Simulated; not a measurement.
# U2N2Sb, PBE: a self-consistent calculation at fixed positions

Program: an electronic-structure code (development build), plane waves with its own PAW datasets. The cell matches entry 1539546 of the Crystallography Open Database, at 1.006 times its volume per atom.

## Input

Lengths are in Å, energies in eV and positions fractional. Keys for the starting density, mixing and convergence are left out.

```yaml
crystal:
  lattice:
    - [0.0, 3.900811, 0.0]
    - [3.900811, 0.0, 0.0]
    - [1.950406, 1.950406, -6.172701]
  atoms:
    - { symbol: U, position: [0.344, 0.344, 0.312] }
    - { symbol: U, position: [0.656, 0.656, 0.688] }
    - { symbol: "N", position: [0.75, 0.25, 0.5] }
    - { symbol: "N", position: [0.25, 0.75, 0.5] }
    - { symbol: Sb, position: [0.0, 0.0, 0.0] }
kpoints:
  mp_grid: { grid: [5, 5, 3], shift: [0.5, 0.5, 0.5] }
magnetization:
  spin_polarized: false
scf:
  occupations: { method: fermi_dirac }
  lower_state_search: "off"
hamiltonian:
  pseudopotentials: { kind: paw }
  xc: pbe
basis:
  ecutwfc: 420
```

## Result

- Free energy: -35439.2942 eV per cell, -7087.8588 eV per atom (its zero depends on the PAW datasets)
- Energy extrapolated to zero smearing: -35439.0476 eV per cell
- Valence electrons: 53
- k-points at the start of the run: 24
- Spin: not polarised

Electrons near each atom are the smooth valence density's integral over a sphere (radii in Å: U 1.40, N 1.02, Sb 1.40). The spheres may overlap, only waves up to 11 Å⁻¹ are summed, and the values aren't ionic charges.

| Atom | Electrons |
|---|---|
| U 1 | 11.06 |
| U 2 | 11.06 |
| N 3 | 5.01 |
| N 4 | 5.01 |
| Sb 5 | 13.18 |

Long-wave Fourier components of the smooth valence density, as the integral over the cell of the density times exp(-iG·r), in electrons:

| h k l | d, Å | Re | Im |
|---|---|---|---|
| 0 0 1 | 6.173 | -4.53 | 0.00 |
| 0 1 0 | 3.720 | 2.27 | 0.00 |
| 0 1 1 | 3.720 | 2.27 | 0.00 |
| 1 0 0 | 3.720 | 2.27 | 0.00 |
| 1 0 1 | 3.720 | 2.27 | 0.00 |
| 0 0 2 | 3.086 | 8.09 | 0.00 |
| 0 1 2 | 2.831 | 18.1 | 0.00 |
| 0 1 -1 | 2.831 | 18.1 | 0.00 |
| 1 0 2 | 2.831 | 18.1 | 0.00 |
| 1 0 -1 | 2.831 | 18.1 | 0.00 |
| 1 1 1 | 2.758 | 11.1 | 0.00 |
| 1 -1 0 | 2.758 | 11.1 | 0.00 |
| 1 1 0 | 2.518 | 10.4 | 0.00 |
| 1 1 2 | 2.518 | 10.4 | 0.00 |

This state isn't known to be the ground state.
